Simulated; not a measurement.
# Ho2B4C4, PBE: a self-consistent calculation at fixed positions

Program: an electronic-structure code (development build), plane waves with its own PAW datasets. The cell is strained, with displaced atoms. It was generated, and needn't be a real material.

## Input

Lengths are in Å, energies in eV and positions fractional. Keys for the starting density, mixing and convergence are left out.

```yaml
crystal:
  lattice:
    - [5.317943, 0.084643, 0.011813]
    - [0.084643, 5.196623, -0.117028]
    - [0.00782, -0.077475, 3.687489]
  atoms:
    - { symbol: Ho, position: [0.994552, 0.999017, 0.003632] }
    - { symbol: Ho, position: [0.494864, 0.499824, 0.004331] }
    - { symbol: B, position: [0.359293, 0.863693, 0.501492] }
    - { symbol: B, position: [0.135135, 0.361378, 0.50486] }
    - { symbol: B, position: [0.641942, 0.138598, 0.497247] }
    - { symbol: B, position: [0.860953, 0.636459, 0.497587] }
    - { symbol: C, position: [0.158256, 0.659129, 0.502506] }
    - { symbol: C, position: [0.338627, 0.157952, 0.508311] }
    - { symbol: C, position: [0.836197, 0.339568, 0.495221] }
    - { symbol: C, position: [0.666076, 0.83649, 0.506882] }
kpoints:
  mp_grid: { grid: [4, 4, 5], shift: [0.5, 0.5, 0.0] }
magnetization:
  spin_polarized: false
scf:
  occupations: { method: fermi_dirac }
  lower_state_search: "off"
hamiltonian:
  pseudopotentials: { kind: paw }
  xc: pbe
basis:
  ecutwfc: 420
```

## Result

- Free energy: -24265.3597 eV per cell, -2426.5360 eV per atom (its zero depends on the PAW datasets)
- Energy extrapolated to zero smearing: -24264.7103 eV per cell
- Valence electrons: 70
- k-points at the start of the run: 40
- Spin: not polarised

Electrons near each atom are the smooth valence density's integral over a sphere (radii in Å: Ho 1.40, B 1.15, C 1.06). The spheres may overlap, only waves up to 11 Å⁻¹ are summed, and the values aren't ionic charges.

| Atom | Electrons |
|---|---|
| Ho 1 | 19.06 |
| Ho 2 | 19.05 |
| B 3 | 3.88 |
| B 4 | 3.98 |
| B 5 | 3.92 |
| B 6 | 4.09 |
| C 7 | 4.37 |
| C 8 | 4.41 |
| C 9 | 4.41 |
| C 10 | 4.41 |

Long-wave Fourier components of the smooth valence density, as its integral over the cell times exp(-iG·r), in electrons:

| h k l | d, Å | Re | Im |
|---|---|---|---|
| 1 0 0 | 5.316 | 0.19 | 0.20 |
| 0 1 0 | 5.191 | -0.02 | 0.10 |
| 1 1 0 | 3.776 | 24.8 | 1.12 |
| 0 0 1 | 3.685 | 11.9 | -0.52 |
| 1 -1 0 | 3.655 | 24.5 | 0.74 |
| 0 1 -1 | 3.069 | 0.09 | -0.14 |
| 1 0 1 | 3.036 | 0.05 | -0.17 |
| 1 0 -1 | 3.021 | -0.33 | -0.04 |
| 0 1 1 | 2.945 | -0.02 | 0.24 |
| 1 1 -1 | 2.675 | 29.4 | 1.81 |
| 2 0 0 | 2.658 | 19.9 | 1.65 |
| 1 -1 1 | 2.641 | 28.9 | 0.38 |
| 1 1 1 | 2.601 | 28.5 | 0.08 |
| 0 2 0 | 2.595 | 20.0 | 0.09 |

This state isn't known to be the ground state.
